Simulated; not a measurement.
# Si4Ta4Ir4, PBE: a self-consistent calculation at fixed positions

Program: an electronic-structure code (development build), plane waves with its own PAW datasets. The cell is a slab in vacuum. It was generated, and needn't be a real material.

## Input

Lengths are in Å, energies in eV and positions fractional. Keys for the starting density, mixing and convergence are left out.

```yaml
crystal:
  lattice:
    - [7.063204, 0.0, 0.0]
    - [1.927942, -7.97169, 0.0]
    - [0.0, 0.0, 13.02632]
  atoms:
    - { symbol: Si, position: [0.300463, 0.64198, 0.028313] }
    - { symbol: Si, position: [0.253185, 0.142332, 0.02387] }
    - { symbol: Si, position: [0.810663, 0.942605, 0.068091] }
    - { symbol: Si, position: [0.814688, 0.43759, 0.082072] }
    - { symbol: Ta, position: [0.133312, 0.451151, 0.130667] }
    - { symbol: Ta, position: [0.507664, 0.869664, 0.042258] }
    - { symbol: Ta, position: [0.585212, 0.224621, 0.069225] }
    - { symbol: Ta, position: [0.14392, 0.820555, 0.182425] }
    - { symbol: Ir, position: [0.803386, 0.692343, 0.173377] }
    - { symbol: Ir, position: [0.973162, 0.164439, 0.131383] }
    - { symbol: Ir, position: [0.322221, 0.106259, 0.207772] }
    - { symbol: Ir, position: [0.479724, 0.580369, 0.14966] }
kpoints:
  mp_grid: { grid: [3, 3, 1], shift: [0.0, 0.5, 0.0] }
magnetization:
  spin_polarized: false
scf:
  occupations: { method: fermi_dirac }
  lower_state_search: "off"
hamiltonian:
  pseudopotentials: { kind: paw }
  xc: pbe
basis:
  ecutwfc: 420
```

## Result

- Free energy: -90001.7516 eV per cell, -7500.1460 eV per atom (its zero depends on the PAW datasets)
- Energy extrapolated to zero smearing: -90001.5225 eV per cell
- Valence electrons: 136
- k-points at the start of the run: 5
- Spin: not polarised

Electrons near each atom are the smooth valence density's integral over a sphere (radii in Å: Si 1.40, Ta 1.40, Ir 1.40). The spheres may overlap, only waves up to 11 Å⁻¹ are summed, and the values aren't ionic charges.

| Atom | Electrons |
|---|---|
| Si 1 | 4.24 |
| Si 2 | 3.57 |
| Si 3 | 3.72 |
| Si 4 | 3.89 |
| Ta 5 | 11.16 |
| Ta 6 | 11.18 |
| Ta 7 | 11.04 |
| Ta 8 | 10.98 |
| Ir 9 | 15.98 |
| Ir 10 | 16.15 |
| Ir 11 | 15.81 |
| Ir 12 | 16.30 |

Long-wave Fourier components of the smooth valence density, as its integral over the cell times exp(-iG·r), in electrons:

| h k l | d, Å | Re | Im |
|---|---|---|---|
| 0 0 1 | 13.026 | 83.8 | -89.6 |
| 0 1 0 | 7.972 | 4.71 | 2.96 |
| 1 0 0 | 6.865 | -6.65 | -9.79 |
| 0 1 1 | 6.800 | 5.92 | -1.41 |
| 0 1 -1 | 6.800 | -1.99 | 0.07 |
| 0 0 2 | 6.513 | -9.38 | -89.6 |
| 1 0 1 | 6.073 | -17.6 | -3.15 |
| 1 0 -1 | 6.073 | 1.43 | 1.40 |
| 1 1 0 | 5.938 | -6.83 | -13.8 |
| 1 1 1 | 5.403 | -12.0 | -1.41 |
| 1 1 -1 | 5.403 | 9.78 | -11.7 |
| 0 1 2 | 5.044 | 2.45 | -1.92 |
| 0 1 -2 | 5.044 | 0.95 | -11.4 |
| 1 0 2 | 4.725 | -13.6 | 8.52 |

This state isn't known to be the ground state.
